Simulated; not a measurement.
# Al2LuGe2, PBE: a self-consistent calculation at fixed positions

Program: an electronic-structure code (development build), plane waves with its own PAW datasets. The cell is strained, with displaced atoms. It was generated, and needn't be a real material.

## Input

Lengths are in Å, energies in eV and positions fractional. Keys for the starting density, mixing and convergence are left out.

```yaml
crystal:
  lattice:
    - [4.193009, 0.017429, -0.017932]
    - [-2.08141, 3.537, 0.042116]
    - [-0.028515, 0.060868, 6.63448]
  atoms:
    - { symbol: Al, position: [0.366949, 0.667305, 0.630742] }
    - { symbol: Al, position: [0.682116, 0.340804, 0.372275] }
    - { symbol: Lu, position: [0.985644, 0.024746, 0.995799] }
    - { symbol: Ge, position: [0.347773, 0.675286, 0.270165] }
    - { symbol: Ge, position: [0.632537, 0.304669, 0.744051] }
kpoints:
  mp_grid: { grid: [5, 5, 3], shift: [0.5, 0.0, 0.5] }
magnetization:
  spin_polarized: false
scf:
  occupations: { method: fermi_dirac }
  lower_state_search: "off"
hamiltonian:
  pseudopotentials: { kind: paw }
  xc: pbe
basis:
  ecutwfc: 420
```

## Result

- Free energy: -24398.6092 eV per cell, -4879.7218 eV per atom (its zero depends on the PAW datasets)
- Energy extrapolated to zero smearing: -24398.5862 eV per cell
- Valence electrons: 59
- k-points at the start of the run: 38
- Spin: not polarised

Electrons near each atom are the smooth valence density's integral over a sphere (radii in Å: Al 1.40, Lu 1.40, Ge 1.40). The spheres may overlap, only waves up to 11 Å⁻¹ are summed, and the values aren't ionic charges.

| Atom | Electrons |
|---|---|
| Al 1 | 2.32 |
| Al 2 | 2.30 |
| Lu 3 | 22.84 |
| Ge 4 | 13.35 |
| Ge 5 | 13.37 |

Long-wave Fourier components of the smooth valence density, as its integral over the cell times exp(-iG·r), in electrons:

| h k l | d, Å | Re | Im |
|---|---|---|---|
| 0 0 1 | 6.633 | 17.6 | 0.73 |
| 1 0 0 | 3.623 | 4.38 | 1.03 |
| 1 -1 0 | 3.596 | 7.47 | 4.72 |
| 0 1 0 | 3.545 | 9.21 | -3.42 |
| 0 0 2 | 3.317 | -2.24 | 2.79 |
| 1 -1 -1 | 3.184 | 1.52 | 2.99 |
| 1 0 1 | 3.182 | 4.20 | 1.62 |
| 1 0 -1 | 3.177 | 34.0 | 2.96 |
| 0 1 1 | 3.151 | 36.1 | -1.92 |
| 1 -1 1 | 3.139 | 34.8 | 3.98 |
| 0 1 -1 | 3.103 | 0.84 | -5.09 |
| 1 -1 -2 | 2.459 | 24.9 | 3.83 |
| 1 0 2 | 2.449 | 27.4 | 1.82 |
| 0 1 2 | 2.445 | 19.1 | -1.64 |

This state isn't known to be the ground state.
